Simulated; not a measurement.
# Nb5Ni4P4, PBE +U: a self-consistent calculation at fixed positions

Program: an electronic-structure code (development build), plane waves with its own PAW datasets. The cell matches entry 1519037 of the Crystallography Open Database, at 1.005 times its volume per atom.

## Input

Lengths are in Å, energies in eV and positions fractional. Keys for the starting density, mixing and convergence are left out.

```yaml
crystal:
  lattice:
    - [0.0, 0.0, 3.530464]
    - [4.973884, -4.973884, 1.765232]
    - [4.973884, 4.973884, -1.765232]
  atoms:
    - { symbol: Nb, position: [0.5, 0.0, 0.0] }
    - { symbol: Nb, position: [0.1303, 0.065, 0.3256] }
    - { symbol: Nb, position: [0.1953, 0.6744, 0.065] }
    - { symbol: Nb, position: [0.8697, 0.935, 0.6744] }
    - { symbol: Nb, position: [0.8047, 0.3256, 0.935] }
    - { symbol: Ni, position: [0.391, 0.6943, 0.4763] }
    - { symbol: Ni, position: [0.0853, 0.5237, 0.6943] }
    - { symbol: Ni, position: [0.609, 0.3057, 0.5237] }
    - { symbol: Ni, position: [0.9147, 0.4763, 0.3057] }
    - { symbol: P, position: [0.2409, 0.2011, 0.6829] }
    - { symbol: P, position: [0.442, 0.3171, 0.2011] }
    - { symbol: P, position: [0.7591, 0.7989, 0.3171] }
    - { symbol: P, position: [0.558, 0.6829, 0.7989] }
kpoints:
  mp_grid: { grid: [5, 3, 3], shift: [0.5, 0.5, 0.5] }
magnetization:
  spin_polarized: false
scf:
  occupations: { method: fermi_dirac }
  lower_state_search: "off"
hamiltonian:
  pseudopotentials: { kind: paw }
  xc: pbe
  hubbard:
    projectors: all-electron-ortho-atomic
    sites: [{ species: Ni, l: d, u_eff: 6.15 }]
basis:
  ecutwfc: 420
```

## Result

- Free energy: -49143.4587 eV per cell, -3780.2661 eV per atom (its zero depends on the PAW datasets)
- Energy extrapolated to zero smearing: -49143.3646 eV per cell
- Valence electrons: 157
- k-points at the start of the run: 23
- Spin: not polarised

Electrons near each atom are the smooth valence density's integral over a sphere (radii in Å: Nb 1.40, Ni 1.38, P 1.39). The spheres may overlap, only waves up to 11 Å⁻¹ are summed, and the values aren't ionic charges.

| Atom | Electrons |
|---|---|
| Nb 1 | 11.60 |
| Nb 2 | 11.44 |
| Nb 3 | 11.43 |
| Nb 4 | 11.44 |
| Nb 5 | 11.43 |
| Ni 6 | 18.32 |
| Ni 7 | 18.31 |
| Ni 8 | 18.32 |
| Ni 9 | 18.31 |
| P 10 | 5.29 |
| P 11 | 5.28 |
| P 12 | 5.29 |
| P 13 | 5.28 |

Eigenvalues of the Hubbard occupation matrices (for one spin):

- Ni 6 3d: 0.88 0.89 0.92 0.92 0.94
- Ni 7 3d: 0.88 0.89 0.92 0.92 0.94
- Ni 8 3d: 0.88 0.89 0.92 0.92 0.94
- Ni 9 3d: 0.88 0.89 0.92 0.92 0.94

Long-wave Fourier components of the smooth valence density, as its integral over the cell times exp(-iG·r), in electrons:

| h k l | d, Å | Re | Im |
|---|---|---|---|
| 0 0 1 | 7.034 | -24.4 | 0.00 |
| 0 1 0 | 7.034 | -24.4 | 0.00 |
| 0 1 1 | 4.974 | 13.5 | 0.00 |
| 0 1 -1 | 4.974 | 13.5 | 0.00 |
| 0 0 2 | 3.517 | 8.30 | 0.00 |
| 0 2 0 | 3.517 | 8.30 | 0.00 |
| 1 0 0 | 3.327 | 6.52 | 0.00 |
| 1 0 -1 | 3.327 | 6.52 | 0.00 |
| 1 1 0 | 3.327 | 6.52 | 0.00 |
| 1 1 -1 | 3.327 | 6.52 | 0.00 |
| 0 1 2 | 3.146 | 11.6 | 0.00 |
| 0 1 -2 | 3.146 | 3.75 | 0.00 |
| 0 2 1 | 3.146 | 3.74 | 0.00 |
| 0 2 -1 | 3.146 | 11.6 | 0.00 |

This state isn't known to be the ground state.
